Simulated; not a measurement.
# V2O2La2, r2SCAN +U with spin-orbit coupling: a self-consistent calculation at fixed positions

Program: an electronic-structure code (development build), plane waves with its own PAW datasets. The cell is a known structure type with other elements put in, then strained and with its atoms displaced. It was generated, and needn't be a real material.

## Input

Lengths are in Å, energies in eV and positions fractional. Keys for the starting density, mixing and convergence are left out.

```yaml
crystal:
  lattice:
    - [3.897196, -0.023, 0.017746]
    - [-0.023, 3.842814, -0.053623]
    - [0.029648, -0.089588, 6.335845]
  atoms:
    - { symbol: V, position: [0.993355, 0.507453, 0.622555], spin: 2, spin_axis: [0.99997, -0.0059, 0.00455] }
    - { symbol: V, position: [0.513925, 0.991032, 0.363808], spin: 2, spin_axis: [0.99997, -0.0059, 0.00455] }
    - { symbol: O, position: [0.019812, 0.006548, 0.014993] }
    - { symbol: O, position: [0.489119, 0.502192, 0.997586] }
    - { symbol: La, position: [0.003477, 0.513261, 0.173071] }
    - { symbol: La, position: [0.480104, 0.970461, 0.851019] }
kpoints:
  mp_grid: { grid: [5, 5, 3], shift: [0.5, 0.0, 0.0] }
magnetization:
  noncollinear: true
  spin_orbit: true
scf:
  occupations: { method: fermi_dirac }
hamiltonian:
  pseudopotentials: { kind: paw_fr }
  xc: r2scan
  hubbard:
    projectors: all-electron-ortho-atomic
    sites: [{ species: V, l: d, u_eff: 1.6 }]
basis:
  ecutwfc: 500
```

## Result

- Free energy: -19468.4088 eV per cell, -3244.7348 eV per atom (its zero depends on the PAW datasets)
- Energy extrapolated to zero smearing: -19468.3935 eV per cell
- Valence electrons: 60
- k-points at the start of the run: 75
- Spin: spinor wavefunctions
- Total spin moment of the cell: about (0.0, 0.0, 0.0) μB

Electrons near each atom are the smooth valence density's integral over a sphere (radii in Å: V 1.40, O 0.95, La 1.40). The spheres may overlap, only waves up to 11 Å⁻¹ are summed, and the values aren't ionic charges. The spin moments are the program's own, under a smooth weight round each atom that overlaps its neighbours', so an atom can show some of a neighbour's spin and they needn't add up to the total.

| Atom | Electrons | Spin moment (x, y, z), μB |
|---|---|---|
| V 1 | 12.02 | 2.90, -0.02, 0.01 |
| V 2 | 12.07 | -2.92, 0.02, -0.01 |
| O 3 | 5.95 | -0.01, 0.00, 0.00 |
| O 4 | 5.95 | -0.01, 0.00, 0.00 |
| La 5 | 8.82 | -0.14, 0.00, 0.00 |
| La 6 | 8.90 | 0.12, 0.00, 0.00 |

Eigenvalues of the Hubbard occupation matrices (spin and orbital together):

- V 1 3d: 0.02 0.03 0.04 0.04 0.05 0.37 0.77 0.87 0.88 0.90
- V 2 3d: 0.02 0.03 0.05 0.05 0.05 0.40 0.80 0.86 0.86 0.89

Long-wave Fourier components of the smooth valence density, as its integral over the cell times exp(-iG·r), in electrons:

| h k l | d, Å | Re | Im |
|---|---|---|---|
| 0 0 1 | 6.334 | 4.24 | -1.81 |
| 1 0 0 | 3.897 | 0.00 | -0.58 |
| 0 1 0 | 3.841 | -0.06 | 2.46 |
| 1 0 1 | 3.332 | -0.53 | 2.26 |
| 0 1 -1 | 3.326 | 1.41 | 5.41 |
| 1 0 -1 | 3.306 | -1.89 | -6.53 |
| 0 1 1 | 3.244 | 0.80 | -5.63 |
| 0 0 2 | 3.167 | 4.71 | -0.21 |
| 1 -1 0 | 2.752 | -14.1 | 0.43 |
| 1 1 0 | 2.720 | -13.8 | -0.84 |
| 1 -1 1 | 2.549 | 15.9 | 0.12 |
| 1 1 -1 | 2.512 | 13.9 | -1.45 |
| 1 -1 -1 | 2.500 | 13.9 | -0.52 |
| 1 1 1 | 2.487 | 15.9 | -0.54 |

This state isn't known to be the ground state.
